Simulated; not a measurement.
# ICLa2, a composed functional: a self-consistent calculation at fixed positions

Program: an electronic-structure code (development build), plane waves with its own PAW datasets. The cell is a known structure type with other elements put in, then strained and with its atoms displaced. It was generated, and needn't be a real material.

## Input

Lengths are in Å, energies in eV and positions fractional. Keys for the starting density, mixing and convergence are left out.

```yaml
crystal:
  lattice:
    - [1.964027, 3.39664, -0.030798]
    - [-2.005143, 3.420379, -0.01251]
    - [-0.020392, -2.318958, 7.487661]
  atoms:
    - { symbol: I, position: [0.097563, 0.860587, 0.991927] }
    - { symbol: C, position: [0.564658, 0.505787, 0.508945] }
    - { symbol: La, position: [0.2061, 0.284351, 0.693683] }
    - { symbol: La, position: [0.774264, 0.765657, 0.31732] }
kpoints:
  mp_grid: { grid: [5, 5, 3], shift: [0.0, 0.0, 0.0] }
magnetization:
  spin_polarized: false
scf:
  occupations: { method: tetrahedron }
  lower_state_search: "off"
hamiltonian:
  pseudopotentials: { kind: paw }
  xc: { exchange: { rpw86: 0.5, rpbe: 0.5 }, correlation: pbesol }
basis:
  ecutwfc: 420
```

## Result

- Free energy: -20397.9842 eV per cell, -5099.4960 eV per atom (its zero depends on the PAW datasets)
- Valence electrons: 43
- k-points at the start of the run: 38
- Spin: not polarised

Electrons near each atom are the smooth valence density's integral over a sphere (radii in Å: I 1.40, C 1.06, La 1.40). The spheres may overlap, only waves up to 11 Å⁻¹ are summed, and the values aren't ionic charges.

| Atom | Electrons |
|---|---|
| I 1 | 15.32 |
| C 2 | 3.63 |
| La 3 | 8.43 |
| La 4 | 8.32 |

Long-wave Fourier components of the smooth valence density, as its integral over the cell times exp(-iG·r), in electrons:

| h k l | d, Å | Re | Im |
|---|---|---|---|
| 0 0 1 | 7.473 | 4.58 | 1.26 |
| 0 0 2 | 3.736 | 7.07 | 1.41 |
| 0 1 0 | 3.409 | 3.73 | 8.84 |
| 1 1 -1 | 3.376 | 10.5 | 3.34 |
| 1 0 0 | 3.366 | 8.54 | -5.19 |
| 0 1 -1 | 3.294 | 1.78 | 9.18 |
| 1 0 -1 | 3.277 | 2.02 | -8.59 |
| 1 1 0 | 3.249 | 3.87 | 2.53 |
| 0 1 1 | 2.939 | 15.7 | 6.35 |
| 1 1 -2 | 2.929 | 18.4 | 0.59 |
| 1 0 1 | 2.896 | 16.7 | -6.18 |
| 1 0 -2 | 2.734 | 8.49 | -4.98 |
| 0 1 -2 | 2.731 | 9.48 | 5.93 |
| 1 1 1 | 2.697 | 10.2 | 3.45 |

This state isn't known to be the ground state.
